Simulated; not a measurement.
# B2N3Ce3Ni2, PBE +U: a self-consistent calculation at fixed positions

Program: an electronic-structure code (development build), plane waves with its own PAW datasets. The cell is strained, with displaced atoms. It was generated, and needn't be a real material.

## Input

Lengths are in Å, energies in eV and positions fractional. Keys for the starting density, mixing and convergence are left out.

```yaml
crystal:
  lattice:
    - [-0.071159, 3.586584, -0.124628]
    - [3.503341, -0.071159, -0.06106]
    - [1.888981, 2.110593, -10.320948]
  atoms:
    - { symbol: B, position: [0.208304, 0.213265, 0.598662], spin: 0.0 }
    - { symbol: B, position: [0.822553, 0.814253, 0.386251], spin: 0.0 }
    - { symbol: "N", position: [0.123421, 0.112441, 0.774756], spin: 0.0 }
    - { symbol: "N", position: [0.881382, 0.874164, 0.228918], spin: 0.0 }
    - { symbol: Ce, position: [0.356875, 0.3317, 0.261234], spin: -1.0 }
    - { symbol: Ce, position: [0.654929, 0.64592, 0.734082], spin: -1.0 }
    - { symbol: "N", position: [0.477074, 0.482774, 0.005353], spin: 0.0 }
    - { symbol: Ce, position: [0.001, 0.985697, 0.997357], spin: 1.0 }
    - { symbol: Ni, position: [0.252437, 0.742133, 0.495483], spin: 2.0 }
    - { symbol: Ni, position: [0.725677, 0.228926, 0.506067], spin: -2.0 }
kpoints:
  mp_grid: { grid: [5, 5, 2], shift: [0.5, 0.5, 0.5] }
magnetization:
  spin_polarized: true
scf:
  occupations: { method: fermi_dirac }
hamiltonian:
  pseudopotentials: { kind: paw }
  xc: pbe
  hubbard:
    projectors: all-electron-ortho-atomic
    sites:
      - { species: Ce, l: f, u_eff: 4.56 }
      - { species: Ni, l: d, u_eff: 4.91 }
    double_counting: amf
basis:
  ecutwfc: 420
```

## Result

- Free energy: -32882.5274 eV per cell, -3288.2527 eV per atom (its zero depends on the PAW datasets)
- Energy extrapolated to zero smearing: -32882.4760 eV per cell
- Valence electrons: 93
- k-points at the start of the run: 25
- Spin: collinear
- Total spin moment of the cell: about -1.4 μB

Electrons near each atom are the smooth valence density's integral over a sphere (radii in Å: B 1.15, N 1.02, Ce 1.40, Ni 1.38). The spheres may overlap, only waves up to 11 Å⁻¹ are summed, and the values aren't ionic charges. The spin moments are the program's own, from other spheres that don't overlap.

| Atom | Electrons | Spin moment, μB |
|---|---|---|
| B 1 | 3.19 | 0.01 |
| B 2 | 3.20 | 0.00 |
| N 3 | 4.90 | 0.01 |
| N 4 | 4.98 | 0.01 |
| Ce 5 | 9.57 | -0.89 |
| Ce 6 | 9.52 | -0.89 |
| N 7 | 4.78 | 0.01 |
| Ce 8 | 9.62 | 0.87 |
| Ni 9 | 18.36 | -0.27 |
| Ni 10 | 18.37 | -0.26 |

Long-wave Fourier components of the smooth valence density, as its integral over the cell times exp(-iG·r), in electrons:

| h k l | d, Å | Re | Im |
|---|---|---|---|
| 0 0 1 | 10.205 | -24.0 | -0.06 |
| 0 0 2 | 5.102 | 21.3 | -0.54 |
| 1 0 1 | 3.567 | 1.69 | -0.29 |
| 1 0 0 | 3.483 | -0.61 | -0.74 |
| 0 1 1 | 3.470 | -0.30 | -0.32 |
| 0 1 0 | 3.429 | 3.40 | -0.12 |
| 0 0 3 | 3.401 | -18.1 | 0.75 |
| 1 0 2 | 3.262 | 2.61 | -0.08 |
| 0 1 2 | 3.159 | 1.51 | 1.04 |
| 1 0 -1 | 3.079 | 6.50 | -0.58 |
| 0 1 -1 | 3.067 | 1.51 | 0.24 |
| 1 0 3 | 2.789 | 1.86 | 0.46 |
| 0 1 3 | 2.706 | 3.66 | 1.30 |
| 0 1 -2 | 2.610 | 2.73 | -0.71 |

This state isn't known to be the ground state. An open f shell has many self-consistent states, and a run often ends in a higher one.
